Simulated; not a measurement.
# Ba2Sb2Li2, PBE: a self-consistent calculation at fixed positions

Program: an electronic-structure code (development build), plane waves with its own PAW datasets. The cell is strained, with displaced atoms. It was generated, and needn't be a real material.

## Input

Lengths are in Å, energies in eV and positions fractional. Keys for the starting density, mixing and convergence are left out.

```yaml
crystal:
  lattice:
    - [4.793588, -0.027915, -0.002071]
    - [-2.420969, 4.148732, 0.017441]
    - [-0.003811, 0.034861, 8.762609]
  atoms:
    - { symbol: Ba, position: [0.96949, 0.016195, 0.991585] }
    - { symbol: Ba, position: [0.96592, 0.971576, 0.513379] }
    - { symbol: Sb, position: [0.704731, 0.331737, 0.243563] }
    - { symbol: Sb, position: [0.24825, 0.622786, 0.727492] }
    - { symbol: Li, position: [0.293407, 0.596957, 0.25352] }
    - { symbol: Li, position: [0.677982, 0.327023, 0.750219] }
kpoints:
  mp_grid: { grid: [4, 4, 2], shift: [0.0, 0.5, 0.5] }
magnetization:
  spin_polarized: false
scf:
  occupations: { method: cold, width: 0.0119 }
  lower_state_search: "off"
hamiltonian:
  pseudopotentials: { kind: paw }
  xc: pbe
basis:
  ecutwfc: 420
```

## Result

- Free energy: -25282.1825 eV per cell, -4213.6971 eV per atom (its zero depends on the PAW datasets)
- Energy extrapolated to zero smearing: -25282.1825 eV per cell
- Valence electrons: 56
- k-points at the start of the run: 16
- Spin: not polarised

Electrons near each atom are the smooth valence density's integral over a sphere (radii in Å: Ba 1.40, Sb 1.40, Li 1.40). The spheres may overlap, only waves up to 11 Å⁻¹ are summed, and the values aren't ionic charges.

| Atom | Electrons |
|---|---|
| Ba 1 | 7.39 |
| Ba 2 | 7.41 |
| Sb 3 | 13.25 |
| Sb 4 | 13.32 |
| Li 5 | 2.80 |
| Li 6 | 2.87 |

Long-wave Fourier components of the smooth valence density, as the integral over the cell of the density times exp(-iG·r), in electrons:

| h k l | d, Å | Re | Im |
|---|---|---|---|
| 0 0 1 | 8.762 | -1.47 | 1.01 |
| 0 0 2 | 4.381 | -15.8 | -4.44 |
| 1 -1 0 | 4.168 | -7.21 | 1.99 |
| 0 1 0 | 4.135 | -5.68 | -2.21 |
| 1 0 0 | 4.126 | 6.08 | 1.59 |
| 1 -1 -1 | 3.771 | 12.1 | -0.30 |
| 1 -1 1 | 3.757 | -10.9 | -0.11 |
| 0 1 1 | 3.751 | -12.6 | -3.74 |
| 1 0 1 | 3.738 | 16.6 | 5.22 |
| 1 0 -1 | 3.728 | -16.7 | -1.53 |
| 0 1 -1 | 3.728 | 14.4 | -1.83 |
| 1 -1 -2 | 3.027 | 19.7 | -0.94 |
| 0 1 2 | 3.019 | 20.9 | 4.48 |
| 1 -1 2 | 3.013 | 21.7 | 3.16 |

This state isn't known to be the ground state.
